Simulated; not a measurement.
# Pr3Mg3Pt3, PBE: a self-consistent calculation at fixed positions

Program: an electronic-structure code (development build), plane waves with its own PAW datasets. The cell is disordered. It was generated, and needn't be a real material.

## Input

Lengths are in Å, energies in eV and positions fractional. Keys for the starting density, mixing and convergence are left out.

```yaml
crystal:
  lattice:
    - [6.140938, 0.494064, -0.079628]
    - [-1.053268, 5.501706, -0.959256]
    - [0.71099, 0.536958, 6.122723]
  atoms:
    - { symbol: Pr, position: [0.085513, 0.429932, 0.715182] }
    - { symbol: Pr, position: [0.359995, 0.971341, 0.800984] }
    - { symbol: Pr, position: [0.945269, 0.885256, 0.468378] }
    - { symbol: Mg, position: [0.125942, 0.262086, 0.172701] }
    - { symbol: Mg, position: [0.335355, 0.693311, 0.193003] }
    - { symbol: Mg, position: [0.815894, 0.037951, 0.942542] }
    - { symbol: Pt, position: [0.515125, 0.141156, 0.365006] }
    - { symbol: Pt, position: [0.571314, 0.538566, 0.607271] }
    - { symbol: Pt, position: [0.703885, 0.493556, 0.1106] }
kpoints:
  mp_grid: { grid: [3, 3, 3], shift: [0.5, 0.0, 0.0] }
magnetization:
  spin_polarized: false
scf:
  occupations: { method: methfessel_paxton, width: 0.1365 }
  lower_state_search: "off"
hamiltonian:
  pseudopotentials: { kind: paw }
  xc: pbe
basis:
  ecutwfc: 420
```

## Result

- Free energy: -64142.7047 eV per cell, -7126.9672 eV per atom (its zero depends on the PAW datasets)
- Energy extrapolated to zero smearing: -64142.7106 eV per cell
- Valence electrons: 123
- k-points at the start of the run: 14
- Spin: not polarised

Electrons near each atom are the smooth valence density's integral over a sphere (radii in Å: Pr 1.40, Mg 1.40, Pt 1.40). The spheres may overlap, only waves up to 11 Å⁻¹ are summed, and the values aren't ionic charges.

| Atom | Electrons |
|---|---|
| Pr 1 | 10.51 |
| Pr 2 | 10.52 |
| Pr 3 | 10.50 |
| Mg 4 | 9.10 |
| Mg 5 | 9.07 |
| Mg 6 | 9.07 |
| Pt 7 | 16.88 |
| Pt 8 | 16.86 |
| Pt 9 | 16.80 |

Long-wave Fourier components of the smooth valence density, as its integral over the cell times exp(-iG·r), in electrons:

| h k l | d, Å | Re | Im |
|---|---|---|---|
| 0 0 1 | 6.123 | -4.04 | -7.46 |
| 1 0 0 | 6.097 | -17.3 | 7.94 |
| 0 1 0 | 5.627 | -7.67 | -7.40 |
| 1 0 1 | 4.551 | 12.1 | 8.46 |
| 0 1 -1 | 4.352 | 4.96 | -2.10 |
| 1 -1 0 | 4.345 | 5.76 | -7.37 |
| 1 0 -1 | 4.122 | 7.63 | -2.72 |
| 0 1 1 | 3.962 | -8.20 | -3.55 |
| 1 1 0 | 3.953 | 6.15 | -9.69 |
| 1 -1 1 | 3.810 | -14.3 | 13.1 |
| 1 -1 -1 | 3.326 | 0.24 | 6.89 |
| 1 1 -1 | 3.324 | -1.36 | -12.1 |
| 1 1 1 | 3.318 | 4.86 | -15.4 |
| 0 0 2 | 3.062 | -5.53 | -13.4 |

This state isn't known to be the ground state.
